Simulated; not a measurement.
# Nd2O2I2, r2SCAN +U: a self-consistent calculation at fixed positions

Program: an electronic-structure code (development build), plane waves with its own PAW datasets. The cell is a known structure type with other elements put in, then strained and with its atoms displaced. It was generated, and needn't be a real material.

## Input

Lengths are in Å, energies in eV and positions fractional. Keys for the starting density, mixing and convergence are left out.

```yaml
crystal:
  lattice:
    - [4.196075, 0.008333, -0.01202]
    - [0.008333, 4.179405, -0.006459]
    - [-0.022067, -0.011859, 7.658054]
  atoms:
    - { symbol: Nd, position: [0.267101, 0.23485, 0.163589], spin: 3.0 }
    - { symbol: Nd, position: [0.741792, 0.75994, 0.837479], spin: -3.0 }
    - { symbol: O, position: [0.750396, 0.265889, 0.0009] }
    - { symbol: O, position: [0.255008, 0.744869, 0.989736] }
    - { symbol: I, position: [0.253752, 0.252675, 0.643674] }
    - { symbol: I, position: [0.734826, 0.718279, 0.365579] }
kpoints:
  mp_grid: { grid: [4, 4, 3], shift: [0.5, 0.5, 0.5] }
magnetization:
  spin_polarized: true
scf:
  occupations: { method: fermi_dirac }
hamiltonian:
  pseudopotentials: { kind: paw }
  xc: r2scan
  hubbard:
    projectors: all-electron-ortho-atomic
    sites: [{ species: Nd, l: f, u_eff: 6.86 }]
basis:
  ecutwfc: 500
```

## Result

- Free energy: -30894.3832 eV per cell, -5149.0639 eV per atom (its zero depends on the PAW datasets)
- Energy extrapolated to zero smearing: -30894.3832 eV per cell
- Valence electrons: 74
- k-points at the start of the run: 24
- Spin: collinear
- Total spin moment of the cell: about 0.0 μB

Electrons near each atom are the smooth valence density's integral over a sphere (radii in Å: Nd 1.40, O 0.95, I 1.40). The spheres may overlap, only waves up to 11 Å⁻¹ are summed, and the values aren't ionic charges. The spin moments are the program's own, from other spheres that don't overlap.

| Atom | Electrons | Spin moment, μB |
|---|---|---|
| Nd 1 | 11.35 | 2.92 |
| Nd 2 | 11.39 | -2.91 |
| O 3 | 5.69 | 0.00 |
| O 4 | 5.69 | 0.00 |
| I 5 | 15.23 | 0.01 |
| I 6 | 15.22 | -0.01 |

Long-wave Fourier components of the smooth valence density, as the integral over the cell of the density times exp(-iG·r), in electrons:

| h k l | d, Å | Re | Im |
|---|---|---|---|
| 0 0 1 | 7.658 | 4.32 | 0.90 |
| 1 0 0 | 4.196 | -3.11 | -0.01 |
| 0 1 0 | 4.179 | -2.03 | -0.20 |
| 0 0 2 | 3.829 | -1.58 | 0.91 |
| 1 0 -1 | 3.689 | -4.68 | -1.41 |
| 0 1 -1 | 3.673 | -2.28 | -1.67 |
| 1 0 1 | 3.671 | 4.91 | 0.60 |
| 0 1 1 | 3.664 | 5.59 | 1.09 |
| 1 1 0 | 2.967 | -23.3 | -2.82 |
| 1 -1 0 | 2.955 | 23.4 | -1.81 |
| 1 0 -2 | 2.837 | 29.5 | 1.61 |
| 0 1 -2 | 2.828 | 29.3 | 3.08 |
| 1 0 2 | 2.820 | -28.3 | 0.77 |
| 0 1 2 | 2.819 | -30.6 | -0.76 |

This state isn't known to be the ground state. An open f shell has many self-consistent states, and a run often ends in a higher one.
